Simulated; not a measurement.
# HoS, r2SCAN +U: a self-consistent calculation at fixed positions

Program: an electronic-structure code (development build), plane waves with its own PAW datasets. The cell is a crystal's, with a point defect. It was generated, and needn't be a real material.

## Input

Lengths are in Å, energies in eV and positions fractional. Keys for the starting density, mixing and convergence are left out.

```yaml
crystal:
  lattice:
    - [-0.00245, 2.60081, 2.641872]
    - [2.633657, 0.007933, 2.631489]
    - [2.637583, 2.594354, 0.004007]
  atoms:
    - { symbol: Ho, position: [0.98886, 0.963323, 0.016543], spin: 4.0 }
    - { symbol: S, position: [0.533529, 0.461965, 0.478314] }
kpoints:
  mp_grid: { grid: [6, 6, 6], shift: [0.5, 0.5, 0.0] }
magnetization:
  spin_polarized: true
scf:
  occupations: { method: fermi_dirac }
hamiltonian:
  pseudopotentials: { kind: paw }
  xc: r2scan
  hubbard:
    projectors: all-electron-ortho-atomic
    sites: [{ species: Ho, l: f, u_eff: 5.78 }]
    double_counting: amf
basis:
  ecutwfc: 500
```

## Result

- Free energy: -12247.3176 eV per cell, -6123.6588 eV per atom (its zero depends on the PAW datasets)
- Energy extrapolated to zero smearing: -12247.3033 eV per cell
- Valence electrons: 27
- k-points at the start of the run: 108
- Spin: collinear
- Total spin moment of the cell: about 2.0 μB

Electrons near each atom are the smooth valence density's integral over a sphere (radii in Å: Ho 1.40, S 1.32). The spheres may overlap, only waves up to 11 Å⁻¹ are summed, and the values aren't ionic charges. The spin moments are the program's own, from other spheres that don't overlap.

| Atom | Electrons | Spin moment, μB |
|---|---|---|
| Ho 1 | 19.11 | 2.01 |
| S 2 | 5.77 | -0.01 |

Eigenvalues of the Hubbard occupation matrices (spin up; spin down):

- Ho 1 4f: 0.01 1.00 1.00 1.00 1.00 1.00 1.00; 0.01 0.01 0.01 1.00 1.00 1.00 1.00

Long-wave Fourier components of the smooth valence density, as the integral over the cell of the density times exp(-iG·r), in electrons:

| h k l | d, Å | Re | Im |
|---|---|---|---|
| 1 0 0 | 3.034 | 10.8 | 1.54 |
| 1 1 1 | 3.031 | 10.6 | 2.20 |
| 0 0 1 | 3.024 | 10.7 | -1.79 |
| 0 1 0 | 3.018 | 10.5 | 2.44 |
| 0 1 1 | 2.637 | 14.0 | 2.30 |
| 1 1 0 | 2.635 | 13.7 | 3.66 |
| 1 0 1 | 2.594 | 14.0 | -0.56 |
| 1 0 -1 | 1.866 | 8.82 | 1.24 |
| 1 2 1 | 1.861 | 8.15 | 3.69 |
| 2 1 1 | 1.853 | 8.58 | 2.16 |
| 1 1 2 | 1.850 | 8.78 | 0.93 |
| 1 -1 0 | 1.849 | 8.68 | -1.57 |
| 0 1 -1 | 1.843 | 8.34 | 2.76 |
| 2 1 0 | 1.590 | 6.09 | 2.39 |

This state isn't known to be the ground state. An open f shell has many self-consistent states, and a run often ends in a higher one.
